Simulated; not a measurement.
# BaCaHSn, Hartree-Fock: a self-consistent calculation at fixed positions

Program: an electronic-structure code (development build), plane waves with its own PAW datasets. The cell is a known structure type with other elements put in, then strained and with its atoms displaced. It was generated, and needn't be a real material.

## Input

Lengths are in Å, energies in eV and positions fractional. Keys for the starting density, mixing and convergence are left out.

```yaml
crystal:
  lattice:
    - [4.587662, 0.039079, -0.024547]
    - [-2.259987, 4.134652, -0.024912]
    - [-0.028526, -0.049899, 5.599541]
  atoms:
    - { symbol: Ba, position: [0.004399, 0.962042, 0.002046] }
    - { symbol: Ca, position: [0.69635, 0.346005, 0.552238] }
    - { symbol: H, position: [0.604985, 0.280075, 0.869676] }
    - { symbol: Sn, position: [0.303534, 0.647934, 0.440851] }
kpoints:
  mp_grid: { grid: [3, 3, 2], shift: [0, 0, 0] }
magnetization:
  spin_polarized: false
scf:
  occupations: { method: fermi_dirac }
hamiltonian:
  pseudopotentials: { kind: paw }
  xc: hf
basis:
  ecutwfc: 420
```

## Result

The hybrid ran on the mesh above. Its free energy and density were then corrected to a 5×4×3 mesh, by adding the change that a PBE run showed between the two meshes.

- Free energy: -13660.7689 eV per cell, -3415.1922 eV per atom (its zero depends on the PAW datasets)
- Valence electrons: 35
- k-points at the start of the run: 10
- Spin: not polarised

Electrons near each atom are the smooth valence density's integral over a sphere (radii in Å: Ba 1.40, Ca 1.40, H 0.66, Sn 1.40). The spheres may overlap, only waves up to 11 Å⁻¹ are summed, and the values aren't ionic charges.

| Atom | Electrons |
|---|---|
| Ba 1 | 7.30 |
| Ca 2 | 8.67 |
| H 3 | 0.74 |
| Sn 4 | 12.47 |

Long-wave Fourier components of the smooth valence density, as its integral over the cell times exp(-iG·r), in electrons:

| h k l | d, Å | Re | Im |
|---|---|---|---|
| 0 0 1 | 5.599 | -11.1 | -1.07 |
| 0 1 0 | 4.153 | -5.15 | 2.88 |
| 1 0 0 | 4.044 | -1.21 | -2.92 |
| 1 -1 0 | 3.988 | -5.18 | 0.77 |
| 0 1 -1 | 3.364 | 7.15 | -2.25 |
| 0 1 1 | 3.308 | 16.7 | -0.97 |
| 1 0 -1 | 3.306 | 13.3 | 3.06 |
| 1 0 1 | 3.251 | 2.66 | 2.51 |
| 1 -1 -1 | 3.249 | 6.51 | -4.08 |
| 1 -1 1 | 3.247 | 16.0 | -3.52 |
| 0 0 2 | 2.799 | 12.6 | 2.69 |
| 1 1 0 | 2.388 | 13.0 | 1.69 |
| 1 -2 0 | 2.353 | 13.0 | -1.56 |
| 0 1 -2 | 2.341 | 2.02 | 2.32 |

This state isn't known to be the ground state.
